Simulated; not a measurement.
# MgGa2Be2, PBE: a self-consistent calculation at fixed positions

Program: an electronic-structure code (development build), plane waves with its own PAW datasets. The cell is a known structure type with other elements put in, then strained and with its atoms displaced. It was generated, and needn't be a real material.

## Input

Lengths are in Å, energies in eV and positions fractional. Keys for the starting density, mixing and convergence are left out.

```yaml
crystal:
  lattice:
    - [1.633431, 2.854105, -0.007686]
    - [-1.651946, 2.864794, -0.017046]
    - [0.016116, -0.024584, 5.732164]
  atoms:
    - { symbol: Mg, position: [0.989616, 0.996448, 0.005212] }
    - { symbol: Ga, position: [0.350538, 0.332618, 0.288007] }
    - { symbol: Ga, position: [0.670703, 0.670557, 0.719699] }
    - { symbol: Be, position: [0.317658, 0.321557, 0.616088] }
    - { symbol: Be, position: [0.668127, 0.681107, 0.348358] }
kpoints:
  mp_grid: { grid: [6, 6, 3], shift: [0.0, 0.0, 0.0] }
magnetization:
  spin_polarized: false
scf:
  occupations: { method: cold, width: 0.0275 }
  lower_state_search: "off"
hamiltonian:
  pseudopotentials: { kind: paw }
  xc: pbe
basis:
  ecutwfc: 420
```

## Result

- Free energy: -9669.1179 eV per cell, -1933.8236 eV per atom (its zero depends on the PAW datasets)
- Energy extrapolated to zero smearing: -9669.1178 eV per cell
- Valence electrons: 40
- k-points at the start of the run: 56
- Spin: not polarised

Electrons near each atom are the smooth valence density's integral over a sphere (radii in Å: Mg 1.40, Ga 1.40, Be 1.31). The spheres may overlap, only waves up to 11 Å⁻¹ are summed, and the values aren't ionic charges.

| Atom | Electrons |
|---|---|
| Mg 1 | 9.52 |
| Ga 2 | 13.16 |
| Ga 3 | 12.88 |
| Be 4 | 3.26 |
| Be 5 | 3.25 |

Long-wave Fourier components of the smooth valence density, as its integral over the cell times exp(-iG·r), in electrons:

| h k l | d, Å | Re | Im |
|---|---|---|---|
| 0 0 1 | 5.732 | 1.92 | -0.41 |
| 0 0 2 | 2.866 | -9.33 | 0.30 |
| 1 1 0 | 2.859 | -2.26 | 1.26 |
| 0 1 0 | 2.857 | -2.17 | 0.23 |
| 1 0 0 | 2.841 | -3.05 | 1.05 |
| 1 1 -1 | 2.567 | -5.14 | 1.39 |
| 0 1 -1 | 2.566 | 22.0 | 0.64 |
| 1 1 1 | 2.550 | 22.1 | -1.27 |
| 0 1 1 | 2.547 | -5.00 | 0.45 |
| 1 0 1 | 2.546 | -4.32 | 1.43 |
| 1 0 -1 | 2.545 | 21.6 | 0.00 |
| 1 1 -2 | 2.033 | 16.7 | 0.62 |
| 0 1 -2 | 2.033 | 7.03 | 0.49 |
| 1 0 2 | 2.018 | 17.2 | -1.42 |

This state isn't known to be the ground state.
